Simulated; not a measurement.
# Au2Sb4La2, a composed functional: a self-consistent calculation at fixed positions

Program: an electronic-structure code (development build), plane waves with its own PAW datasets. The cell matches entry 1510213 of the Crystallography Open Database, at 1.020 times its volume per atom.

## Input

Lengths are in Å, energies in eV and positions fractional. Keys for the starting density, mixing and convergence are left out.

```yaml
crystal:
  lattice:
    - [4.464776, 0.0, 0.0]
    - [0.0, 4.464776, 0.0]
    - [0.0, 0.0, 10.499671]
  atoms:
    - { symbol: Au, position: [0.75, 0.25, 0.0] }
    - { symbol: Au, position: [0.25, 0.75, 0.0] }
    - { symbol: Sb, position: [0.25, 0.25, 0.1694] }
    - { symbol: Sb, position: [0.75, 0.75, 0.8306] }
    - { symbol: La, position: [0.25, 0.25, 0.75315] }
    - { symbol: La, position: [0.75, 0.75, 0.24685] }
    - { symbol: Sb, position: [0.75, 0.25, 0.5] }
    - { symbol: Sb, position: [0.25, 0.75, 0.5] }
kpoints:
  mp_grid: { grid: [4, 4, 2], shift: [0.5, 0.5, 0.0] }
magnetization:
  spin_polarized: false
scf:
  occupations: { method: gaussian, width: 0.2006 }
  lower_state_search: "off"
hamiltonian:
  pseudopotentials: { kind: paw }
  xc: { exchange: r2scan, correlation: pbe }
basis:
  ecutwfc: 500
```

## Result

- Free energy: -64853.3097 eV per cell, -8106.6637 eV per atom (its zero depends on the PAW datasets)
- Energy extrapolated to zero smearing: -64853.2881 eV per cell
- Valence electrons: 120
- k-points at the start of the run: 6
- Spin: not polarised

Electrons near each atom are the smooth valence density's integral over a sphere (radii in Å: Au 1.40, Sb 1.40, La 1.40). The spheres may overlap, only waves up to 11 Å⁻¹ are summed, and the values aren't ionic charges.

| Atom | Electrons |
|---|---|
| Au 1 | 17.90 |
| Au 2 | 17.90 |
| Sb 3 | 13.23 |
| Sb 4 | 13.23 |
| La 5 | 8.18 |
| La 6 | 8.18 |
| Sb 7 | 13.05 |
| Sb 8 | 13.05 |

Long-wave Fourier components of the smooth valence density, as its integral over the cell times exp(-iG·r), in electrons:

| h k l | d, Å | Re | Im |
|---|---|---|---|
| 0 0 1 | 10.500 | 22.1 | 0.00 |
| 0 0 2 | 5.250 | 28.6 | 0.00 |
| 0 1 1 | 4.109 | -7.24 | 0.00 |
| 0 1 -1 | 4.109 | 7.24 | 0.00 |
| 1 0 1 | 4.109 | -7.24 | 0.00 |
| 1 0 -1 | 4.109 | 7.24 | 0.00 |
| 0 0 3 | 3.500 | -13.9 | 0.00 |
| 0 1 2 | 3.401 | -16.2 | 0.00 |
| 0 1 -2 | 3.401 | 16.2 | 0.00 |
| 1 0 2 | 3.401 | -16.2 | 0.00 |
| 1 0 -2 | 3.401 | 16.2 | 0.00 |
| 1 1 0 | 3.157 | 16.1 | 0.00 |
| 1 -1 0 | 3.157 | -16.1 | 0.00 |
| 1 1 1 | 3.023 | -3.04 | 0.00 |

This state isn't known to be the ground state.
